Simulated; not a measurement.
# ZrSr3Mg4F16, a composed functional: a self-consistent calculation at fixed positions

Program: an electronic-structure code (development build), plane waves with its own PAW datasets. The cell is a crystal's, with a point defect. It was generated, and needn't be a real material.

## Input

Lengths are in Å, energies in eV and positions fractional. Keys for the starting density, mixing and convergence are left out.

```yaml
crystal:
  lattice:
    - [7.386783, -0.231249, 0.011824]
    - [2.059442, -7.227528, 0.186612]
    - [-0.008466, 0.142939, -5.692425]
  atoms:
    - { symbol: Zr, position: [0.160587, 0.294386, 0.966979] }
    - { symbol: Sr, position: [0.687674, 0.311322, 0.928741] }
    - { symbol: Sr, position: [0.332194, 0.693556, 0.408343] }
    - { symbol: Sr, position: [0.844697, 0.697829, 0.430186] }
    - { symbol: Mg, position: [0.42004, 0.174061, 0.404509] }
    - { symbol: Mg, position: [0.939881, 0.187883, 0.393837] }
    - { symbol: Mg, position: [0.031848, 0.858993, 0.907458] }
    - { symbol: Mg, position: [0.549076, 0.811385, 0.921451] }
    - { symbol: F, position: [0.407129, 0.325413, 0.677985] }
    - { symbol: F, position: [0.933454, 0.337164, 0.669552] }
    - { symbol: F, position: [0.076983, 0.682416, 0.205891] }
    - { symbol: F, position: [0.605296, 0.700365, 0.197671] }
    - { symbol: F, position: [0.98925, 0.948234, 0.570844] }
    - { symbol: F, position: [0.504449, 0.943835, 0.548831] }
    - { symbol: F, position: [0.483898, 0.050306, 0.106773] }
    - { symbol: F, position: [0.002773, 0.053371, 0.089949] }
    - { symbol: F, position: [0.422185, 0.396529, 0.189673] }
    - { symbol: F, position: [0.919277, 0.363558, 0.200355] }
    - { symbol: F, position: [0.105545, 0.604823, 0.682788] }
    - { symbol: F, position: [0.606821, 0.593816, 0.691714] }
    - { symbol: F, position: [0.21947, 0.151134, 0.37048] }
    - { symbol: F, position: [0.694875, 0.205169, 0.383016] }
    - { symbol: F, position: [0.298071, 0.838779, 0.905332] }
    - { symbol: F, position: [0.807768, 0.814616, 0.905827] }
kpoints:
  mp_grid: { grid: [3, 3, 3], shift: [0.0, 0.0, 0.0] }
magnetization:
  spin_polarized: false
scf:
  occupations: { method: tetrahedron }
  lower_state_search: "off"
hamiltonian:
  pseudopotentials: { kind: paw }
  xc: { exchange: r2scan, correlation: pbe }
basis:
  ecutwfc: 500
```

## Result

- Free energy: -35559.0747 eV per cell, -1481.6281 eV per atom (its zero depends on the PAW datasets)
- Valence electrons: 194
- k-points at the start of the run: 14
- Spin: not polarised

Electrons near each atom are the smooth valence density's integral over a sphere (radii in Å: Zr 1.40, Sr 1.40, Mg 1.40, F 0.96). The spheres may overlap, only waves up to 11 Å⁻¹ are summed, and the values aren't ionic charges.

| Atom | Electrons |
|---|---|
| Zr 1 | 9.84 |
| Sr 2 | 8.04 |
| Sr 3 | 8.08 |
| Sr 4 | 8.22 |
| Mg 5 | 11.77 |
| Mg 6 | 11.13 |
| Mg 7 | 10.74 |
| Mg 8 | 10.55 |
| F 9 | 6.79 |
| F 10 | 6.81 |
| F 11 | 6.84 |
| F 12 | 6.86 |
| F 13 | 6.80 |
| F 14 | 6.80 |
| F 15 | 6.82 |
| F 16 | 6.88 |
| F 17 | 6.79 |
| F 18 | 6.89 |
| F 19 | 6.78 |
| F 20 | 6.80 |
| F 21 | 6.94 |
| F 22 | 6.83 |
| F 23 | 6.84 |
| F 24 | 6.85 |

Long-wave Fourier components of the smooth valence density, as its integral over the cell times exp(-iG·r), in electrons:

| h k l | d, Å | Re | Im |
|---|---|---|---|
| 0 1 0 | 7.153 | 10.7 | -3.09 |
| 1 0 0 | 7.040 | 3.98 | -1.86 |
| 1 1 0 | 6.015 | -3.11 | -6.13 |
| 0 0 1 | 5.687 | 0.68 | -9.25 |
| 0 1 -1 | 4.565 | 20.3 | 16.9 |
| 1 0 1 | 4.449 | -0.03 | 1.20 |
| 1 0 -1 | 4.399 | 3.61 | -2.14 |
| 1 -1 0 | 4.394 | 4.91 | -1.35 |
| 0 1 1 | 4.346 | -14.5 | 8.81 |
| 1 1 -1 | 4.201 | 2.11 | -6.19 |
| 1 1 1 | 4.067 | -1.23 | -2.04 |
| 1 2 0 | 3.671 | -4.95 | -3.49 |
| 2 1 0 | 3.625 | 34.5 | 6.43 |
| 0 2 0 | 3.576 | -40.9 | 5.18 |

This state isn't known to be the ground state.
